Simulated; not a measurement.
# CSiBSNH3, B3LYP: a self-consistent calculation at fixed positions

Program: an electronic-structure code (development build), plane waves with its own PAW datasets. The system is an isolated atom, molecule or cluster in a periodic box.

## Input

Lengths are in Å, energies in eV and positions fractional. Keys for the starting density, mixing and convergence are left out.

```yaml
crystal:
  lattice:
    - [12.427363, 0.0, 0.0]
    - [0.0, 13.198608, 0.0]
    - [0.0, 0.0, 12.974164]
  atoms:
    - { symbol: C, position: [0.572057654, 0.383257189, 0.445068628] }
    - { symbol: Si, position: [0.514560281, 0.444174486, 0.566180128] }
    - { symbol: B, position: [0.388288115, 0.52331563, 0.526969035], spin: 1.0 }
    - { symbol: S, position: [0.411080741, 0.655062367, 0.490051527] }
    - { symbol: "N", position: [0.611711885, 0.344937633, 0.369485147] }
    - { symbol: H, position: [0.485565017, 0.360900525, 0.630514853] }
    - { symbol: H, position: [0.592627779, 0.496662767, 0.606794304] }
    - { symbol: H, position: [0.513892731, 0.652454561, 0.452278088] }
kpoints:
  mp_grid: { grid: [1, 1, 1], shift: [0, 0, 0] }
magnetization:
  spin_polarized: true
scf:
  occupations: { method: gaussian, width: 0.049 }
hamiltonian:
  pseudopotentials: { kind: paw }
  xc: b3lyp
basis:
  ecutwfc: 420
```

## Result

- Free energy: -2386.3179 eV per cell, -298.2897 eV per atom (its zero depends on the PAW datasets)
- Valence electrons: 25
- k-points at the start of the run: 1
- Spin: collinear
- Total spin moment of the cell: about 1.0 μB

Electrons near each atom are the smooth valence density's integral over a sphere (radii in Å: C 1.06, Si 1.40, B 1.15, S 1.32, N 1.02, H 0.66). The spheres may overlap, only waves up to 11 Å⁻¹ are summed, and the values aren't ionic charges. The spin moments are the program's own, from other spheres that don't overlap.

| Atom | Electrons | Spin moment, μB |
|---|---|---|
| C 1 | 4.51 | 0.00 |
| Si 2 | 4.33 | 0.00 |
| B 3 | 2.74 | 0.33 |
| S 4 | 5.56 | 0.00 |
| N 5 | 5.09 | 0.00 |
| H 6 | 0.77 | 0.00 |
| H 7 | 0.85 | 0.01 |
| H 8 | 0.74 | 0.03 |

Long-wave Fourier components of the smooth valence density, as its integral over the cell times exp(-iG·r), in electrons:

| h k l | d, Å | Re | Im |
|---|---|---|---|
| 0 1 0 | 13.199 | -17.3 | -2.92 |
| 0 0 1 | 12.974 | -21.2 | -2.42 |
| 1 0 0 | 12.427 | -20.6 | 0.92 |
| 0 1 1 | 9.252 | 12.3 | 1.65 |
| 0 1 -1 | 9.252 | 17.2 | 0.56 |
| 1 1 0 | 9.048 | 20.7 | 1.99 |
| 1 -1 0 | 9.048 | 7.83 | -2.84 |
| 1 0 1 | 8.975 | 20.2 | 1.80 |
| 1 0 -1 | 8.975 | 14.8 | -1.30 |
| 1 1 1 | 7.421 | -17.4 | -3.83 |
| 1 1 -1 | 7.421 | -17.7 | 1.35 |
| 1 -1 1 | 7.421 | -10.0 | 2.91 |
| 1 -1 -1 | 7.421 | -3.79 | -1.49 |
| 0 2 0 | 6.599 | 1.82 | 4.56 |

This state isn't known to be the ground state.
